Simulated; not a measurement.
# AgPtN2, PBE: a self-consistent calculation at fixed positions

Program: an electronic-structure code (development build), plane waves with its own PAW datasets. The cell is a known structure type with other elements put in, then strained and with its atoms displaced. It was generated, and needn't be a real material.

## Input

Lengths are in Å, energies in eV and positions fractional. Keys for the starting density, mixing and convergence are left out.

```yaml
crystal:
  lattice:
    - [3.291413, 0.004805, 0.005577]
    - [-1.641545, 2.833762, 0.001659]
    - [0.007562, -1.881254, 6.102492]
  atoms:
    - { symbol: Ag, position: [0.493201, 0.990828, 0.507907] }
    - { symbol: Pt, position: [0.007894, 0.991691, 0.995732] }
    - { symbol: "N", position: [0.112492, 0.224996, 0.346469] }
    - { symbol: "N", position: [0.862907, 0.759487, 0.653569] }
kpoints:
  mp_grid: { grid: [6, 7, 3], shift: [0.0, 0.0, 0.0] }
magnetization:
  spin_polarized: false
scf:
  occupations: { method: fermi_dirac }
  lower_state_search: "off"
hamiltonian:
  pseudopotentials: { kind: paw }
  xc: pbe
basis:
  ecutwfc: 420
```

## Result

- Free energy: -20875.8054 eV per cell, -5218.9514 eV per atom (its zero depends on the PAW datasets)
- Energy extrapolated to zero smearing: -20875.7768 eV per cell
- Valence electrons: 47
- k-points at the start of the run: 64
- Spin: not polarised

Electrons near each atom are the smooth valence density's integral over a sphere (radii in Å: Ag 1.40, Pt 1.40, N 1.02). The spheres may overlap, only waves up to 11 Å⁻¹ are summed, and the values aren't ionic charges.

| Atom | Electrons |
|---|---|
| Ag 1 | 18.55 |
| Pt 2 | 16.68 |
| N 3 | 4.67 |
| N 4 | 4.74 |

Long-wave Fourier components of the smooth valence density, as its integral over the cell times exp(-iG·r), in electrons:

| h k l | d, Å | Re | Im |
|---|---|---|---|
| 0 0 1 | 6.105 | -6.33 | 1.25 |
| 0 0 2 | 3.053 | 21.2 | -0.66 |
| 1 0 0 | 2.818 | 2.62 | -0.66 |
| 1 -1 0 | 2.809 | 3.00 | -0.71 |
| 0 1 -1 | 2.801 | 2.97 | -0.79 |
| 1 0 -1 | 2.718 | 22.3 | 0.40 |
| 1 -1 1 | 2.716 | 21.7 | -1.44 |
| 0 1 0 | 2.712 | 21.9 | 1.21 |
| 1 0 1 | 2.425 | 13.7 | -0.66 |
| 1 -1 -1 | 2.414 | 13.7 | -0.88 |
| 0 1 -2 | 2.408 | 13.5 | 1.34 |
| 1 -1 2 | 2.248 | -5.99 | 0.61 |
| 0 1 1 | 2.246 | -6.14 | 0.33 |
| 1 0 -2 | 2.245 | -6.21 | -2.49 |

This state isn't known to be the ground state.
